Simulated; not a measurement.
# Nd2Pd2K2O6, a composed functional: a self-consistent calculation at fixed positions

Program: an electronic-structure code (development build), plane waves with its own PAW datasets. The cell matches entry 4307585 of the Crystallography Open Database, at 1.039 times its volume per atom.

## Input

Lengths are in Å, energies in eV and positions fractional. Keys for the starting density, mixing and convergence are left out.

```yaml
crystal:
  lattice:
    - [6.6870437, 1.99740825, 0.0]
    - [6.6870437, -1.99740825, 0.0]
    - [1.92838717, 0.0, -7.21194825]
  symmetry: { detect: false, time_reversal: true }
  atoms:
    - { symbol: Nd, position: [0.65034, 0.65034, 0.92053], spin: 3.0 }
    - { symbol: Nd, position: [0.34966, 0.34966, 0.07947], spin: 3.0 }
    - { symbol: Pd, position: [0.00657, 0.00657, 0.22218], spin: 1.0 }
    - { symbol: Pd, position: [0.99343, 0.99343, 0.77782], spin: 1.0 }
    - { symbol: K, position: [0.35705, 0.35705, 0.56401] }
    - { symbol: K, position: [0.64295, 0.64295, 0.43599] }
    - { symbol: O, position: [0.8318, 0.8318, 0.8674] }
    - { symbol: O, position: [0.1682, 0.1682, 0.1326] }
    - { symbol: O, position: [0.4937, 0.4937, 0.8019] }
    - { symbol: O, position: [0.5063, 0.5063, 0.1981] }
    - { symbol: O, position: [0.1516, 0.1516, 0.7212] }
    - { symbol: O, position: [0.8484, 0.8484, 0.2788] }
kpoints:
  mp_grid: { grid: [5, 5, 3], shift: [0.5, 0.5, 0.0] }
magnetization:
  spin_polarized: true
scf:
  occupations: { method: cold, width: 0.0109 }
  lower_state_search: standard
hamiltonian:
  pseudopotentials: { kind: paw }
  xc:
    exchange: { pbe: { weight: 1.0, kappa: 1.098, mu: 0.2777 } }
    correlation: { pbesol: 1.0 }
basis:
  ecutwfc: 420
```

## Result

- Free energy: -35457.1546 eV per cell, -2954.7629 eV per atom (its zero depends on the PAW datasets)
- Energy extrapolated to zero smearing: -35457.1546 eV per cell
- Valence electrons: 118
- k-points at the start of the run: 38
- Spin: collinear
- Total spin moment of the cell: about 6.0 μB

Electrons near each atom are the smooth valence density's integral over a sphere (radii in Å: Nd 1.40, Pd 1.40, K 1.40, O 0.95). The spheres may overlap, only waves up to 11 Å⁻¹ are summed, and the values aren't ionic charges. The spin moments are the program's own, from other spheres that don't overlap.

| Atom | Electrons | Spin moment, μB |
|---|---|---|
| Nd 1 | 11.52 | 2.88 |
| Nd 2 | 11.52 | 2.88 |
| Pd 3 | 17.59 | 0.01 |
| Pd 4 | 17.59 | 0.01 |
| K 5 | 7.88 | 0.00 |
| K 6 | 7.88 | 0.00 |
| O 7 | 5.64 | -0.03 |
| O 8 | 5.64 | -0.03 |
| O 9 | 5.73 | -0.02 |
| O 10 | 5.73 | -0.02 |
| O 11 | 5.63 | -0.02 |
| O 12 | 5.63 | -0.02 |

Long-wave Fourier components of the smooth valence density, as its integral over the cell times exp(-iG·r), in electrons:

| h k l | d, Å | Re | Im |
|---|---|---|---|
| 0 0 1 | 7.212 | 21.5 | 0.00 |
| 1 1 0 | 6.460 | 23.3 | 0.00 |
| 1 1 1 | 5.582 | 7.03 | 0.00 |
| 1 1 -1 | 4.292 | -0.69 | 0.00 |
| 1 0 0 | 3.817 | 10.4 | 0.00 |
| 0 1 0 | 3.817 | 10.4 | 0.00 |
| 0 0 2 | 3.606 | -25.9 | 0.00 |
| 1 1 2 | 3.565 | -25.2 | 0.00 |
| 0 1 1 | 3.485 | 0.48 | 0.00 |
| 1 0 1 | 3.485 | 0.48 | 0.00 |
| 2 2 1 | 3.281 | -2.94 | 0.00 |
| 0 1 -1 | 3.272 | 3.53 | 0.00 |
| 1 0 -1 | 3.272 | 3.53 | 0.00 |
| 2 2 0 | 3.230 | 0.26 | 0.00 |

This state isn't known to be the ground state. An open f shell has many self-consistent states, and a run often ends in a higher one.
